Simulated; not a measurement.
# O4Ca2Co2Cl2, PBE: a self-consistent calculation at fixed positions

Program: an electronic-structure code (development build), plane waves with its own PAW datasets. The cell is a known structure type with other elements put in, at an estimated volume. It was generated, and needn't be a real material.

## Input

Lengths are in Å, energies in eV and positions fractional. Keys for the starting density, mixing and convergence are left out.

```yaml
crystal:
  lattice:
    - [0.0, 3.808458, 0.0]
    - [4.973978, -1.904229, 0.0]
    - [2.027805, 0.0, -8.42698]
  atoms:
    - { symbol: O, position: [0.6815, 0.363, 0.9461] }
    - { symbol: O, position: [0.3185, 0.637, 0.0539] }
    - { symbol: Ca, position: [0.6079, 0.2158, 0.7065] }
    - { symbol: Ca, position: [0.3921, 0.7842, 0.2935] }
    - { symbol: Co, position: [0.1372, 0.2744, 0.9999] }
    - { symbol: Co, position: [0.8628, 0.7256, 0.0001] }
    - { symbol: Cl, position: [0.3354, 0.6708, 0.6245] }
    - { symbol: Cl, position: [0.6646, 0.3292, 0.3755] }
    - { symbol: O, position: [0.0253, 0.0506, 0.8367] }
    - { symbol: O, position: [0.9747, 0.9494, 0.1633] }
kpoints:
  mp_grid: { grid: [5, 4, 2], shift: [0.0, 0.5, 0.5] }
magnetization:
  spin_polarized: false
scf:
  occupations: { method: fermi_dirac }
  lower_state_search: "off"
hamiltonian:
  pseudopotentials: { kind: paw }
  xc: pbe
basis:
  ecutwfc: 420
```

## Result

- Free energy: -18321.7524 eV per cell, -1832.1752 eV per atom (its zero depends on the PAW datasets)
- Energy extrapolated to zero smearing: -18321.5927 eV per cell
- Valence electrons: 92
- k-points at the start of the run: 20
- Spin: not polarised

Electrons near each atom are the smooth valence density's integral over a sphere (radii in Å: O 0.95, Ca 1.40, Co 1.39, Cl 1.28). The spheres may overlap, only waves up to 11 Å⁻¹ are summed, and the values aren't ionic charges.

| Atom | Electrons |
|---|---|
| O 1 | 5.62 |
| O 2 | 5.62 |
| Ca 3 | 8.55 |
| Ca 4 | 8.55 |
| Co 5 | 17.13 |
| Co 6 | 17.13 |
| Cl 7 | 6.25 |
| Cl 8 | 6.25 |
| O 9 | 5.65 |
| O 10 | 5.65 |

Long-wave Fourier components of the smooth valence density, as its integral over the cell times exp(-iG·r), in electrons:

| h k l | d, Å | Re | Im |
|---|---|---|---|
| 0 0 1 | 8.427 | 35.3 | 0.00 |
| 0 1 0 | 4.836 | -3.20 | 0.00 |
| 0 1 1 | 4.695 | 10.1 | 0.00 |
| 0 0 2 | 4.213 | 19.6 | 0.00 |
| 0 1 -1 | 3.826 | -15.0 | 0.00 |
| 0 1 2 | 3.624 | -7.11 | 0.00 |
| 1 0 0 | 3.544 | 8.67 | 0.00 |
| 1 -1 0 | 3.544 | 8.67 | 0.00 |
| 1 0 1 | 3.372 | 19.7 | 0.00 |
| 1 -1 -1 | 3.372 | 19.7 | 0.00 |
| 1 0 -1 | 3.171 | 27.1 | 0.00 |
| 1 -1 1 | 3.171 | 27.1 | 0.00 |
| 0 1 -2 | 2.862 | -20.9 | 0.00 |
| 1 0 2 | 2.834 | 10.3 | 0.00 |

This state isn't known to be the ground state.
